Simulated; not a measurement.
# S2Ag2Cu2, ωPBEh: a self-consistent calculation at fixed positions

Program: an electronic-structure code (development build), plane waves with its own PAW datasets. The cell is strained, with displaced atoms. It was generated, and needn't be a real material.

## Input

Lengths are in Å, energies in eV and positions fractional. Keys for the starting density, mixing and convergence are left out.

```yaml
crystal:
  lattice:
    - [2.014015, 3.421082, -0.015407]
    - [1.926709, -3.367859, 0.040116]
    - [-0.048626, 0.066611, -8.236887]
  atoms:
    - { symbol: S, position: [0.844601, 0.200809, 0.764212], spin: 0.0 }
    - { symbol: S, position: [0.164912, 0.780964, 0.23399], spin: 0.0 }
    - { symbol: Ag, position: [0.986687, 0.985972, 0.998544], spin: 0.0 }
    - { symbol: Ag, position: [0.955686, 0.99088, 0.519298], spin: 0.0 }
    - { symbol: Cu, position: [0.414962, 0.481345, 0.75026], spin: 1.0 }
    - { symbol: Cu, position: [0.536439, 0.456611, 0.258235], spin: 1.0 }
kpoints:
  mp_grid: { grid: [3, 3, 1], shift: [0, 0, 0] }
magnetization:
  spin_polarized: true
scf:
  occupations: { method: gaussian, width: 0.0586 }
hamiltonian:
  pseudopotentials: { kind: paw }
  xc: wpbeh
basis:
  ecutwfc: 420
```

## Result

The hybrid ran on the mesh above. Its free energy and density were then corrected to a 5×5×3 mesh, by adding the change that a PBE run showed between the two meshes.

- Free energy: -30238.4562 eV per cell, -5039.7427 eV per atom (its zero depends on the PAW datasets)
- Valence electrons: 88
- k-points at the start of the run: 5
- Spin: collinear, with every site's spin moment under 0.01 μB

Electrons near each atom are the smooth valence density's integral over a sphere (radii in Å: S 1.32, Ag 1.40, Cu 1.40). The spheres may overlap, only waves up to 11 Å⁻¹ are summed, and the values aren't ionic charges.

| Atom | Electrons |
|---|---|
| S 1 | 5.87 |
| S 2 | 5.53 |
| Ag 3 | 18.20 |
| Ag 4 | 18.10 |
| Cu 5 | 18.96 |
| Cu 6 | 18.74 |

Long-wave Fourier components of the smooth valence density, as the integral over the cell of the density times exp(-iG·r), in electrons:

| h k l | d, Å | Re | Im |
|---|---|---|---|
| 0 0 1 | 8.236 | 0.25 | 2.34 |
| 0 0 2 | 4.118 | -10.6 | -1.70 |
| 1 0 0 | 3.447 | 2.20 | 0.46 |
| 1 -1 0 | 3.393 | 50.2 | 2.16 |
| 0 1 0 | 3.369 | -1.19 | -3.87 |
| 1 0 -1 | 3.183 | -4.21 | -6.24 |
| 1 0 1 | 3.177 | 7.38 | 0.80 |
| 1 -1 1 | 3.156 | -18.3 | 0.07 |
| 0 1 -1 | 3.139 | -2.15 | -0.91 |
| 1 -1 -1 | 3.119 | 17.0 | -5.09 |
| 0 1 1 | 3.097 | 3.87 | 2.19 |
| 0 0 3 | 2.745 | 1.66 | 4.39 |
| 1 0 -2 | 2.647 | 45.3 | 11.9 |
| 1 -1 2 | 2.640 | 1.20 | 2.01 |

This state isn't known to be the ground state.
